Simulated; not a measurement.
# NbGe2Rh2, RPBE: a self-consistent calculation at fixed positions

Program: an electronic-structure code (development build), plane waves with its own PAW datasets. The cell is a known structure type with other elements put in, then strained and with its atoms displaced. It was generated, and needn't be a real material.

## Input

Lengths are in Å, energies in eV and positions fractional. Keys for the starting density, mixing and convergence are left out.

```yaml
crystal:
  lattice:
    - [0.01587, 4.064784, 0.003025]
    - [3.959011, 0.01587, -0.03188]
    - [2.024896, 2.036773, -4.748486]
  atoms:
    - { symbol: Nb, position: [0.006409, 0.006582, 0.994133], spin: 1, spin_axis: [0.25157, 0.79801, -0.54763] }
    - { symbol: Ge, position: [0.379125, 0.379087, 0.247567] }
    - { symbol: Ge, position: [0.63947, 0.637202, 0.750917] }
    - { symbol: Rh, position: [0.740836, 0.247354, 0.505269], spin: 1, spin_axis: [-0.78588, 0.21119, -0.5812] }
    - { symbol: Rh, position: [0.240219, 0.751536, 0.508578], spin: 1, spin_axis: [-0.33611, 0.10447, -0.93601] }
kpoints:
  mp_grid: { grid: [5, 5, 4], shift: [0.0, 0.0, 0.0] }
magnetization:
  noncollinear: true
  spin_orbit: false
scf:
  occupations: { method: fermi_dirac }
hamiltonian:
  pseudopotentials: { kind: paw }
  xc: rpbe
basis:
  ecutwfc: 420
```

## Result

- Free energy: -25981.7806 eV per cell, -5196.3561 eV per atom (its zero depends on the PAW datasets)
- Energy extrapolated to zero smearing: -25981.7157 eV per cell
- Valence electrons: 75
- k-points at the start of the run: 100
- Spin: spinor wavefunctions, with every site's spin moment under 0.01 μB

Electrons near each atom are the smooth valence density's integral over a sphere (radii in Å: Nb 1.40, Ge 1.40, Rh 1.40). The spheres may overlap, only waves up to 11 Å⁻¹ are summed, and the values aren't ionic charges.

| Atom | Electrons |
|---|---|
| Nb 1 | 11.06 |
| Ge 2 | 13.72 |
| Ge 3 | 13.88 |
| Rh 4 | 16.73 |
| Rh 5 | 16.73 |

Long-wave Fourier components of the smooth valence density, as its integral over the cell times exp(-iG·r), in electrons:

| h k l | d, Å | Re | Im |
|---|---|---|---|
| 0 0 1 | 4.734 | -18.0 | 1.58 |
| 1 0 0 | 3.737 | -6.41 | 0.53 |
| 1 0 1 | 3.733 | -7.40 | 0.83 |
| 0 1 1 | 3.673 | -8.10 | 0.72 |
| 0 1 0 | 3.631 | -6.25 | 0.42 |
| 1 1 1 | 2.847 | 4.37 | -2.66 |
| 1 -1 0 | 2.825 | 4.54 | -1.28 |
| 1 0 -1 | 2.495 | 17.5 | -1.23 |
| 1 0 2 | 2.491 | 16.4 | -0.37 |
| 0 1 2 | 2.487 | 17.4 | -0.35 |
| 1 1 2 | 2.451 | 24.0 | -0.58 |
| 0 1 -1 | 2.449 | 17.3 | -1.10 |
| 1 -1 -1 | 2.439 | 22.5 | 1.56 |
| 1 1 0 | 2.429 | 21.4 | 0.81 |

This state isn't known to be the ground state.
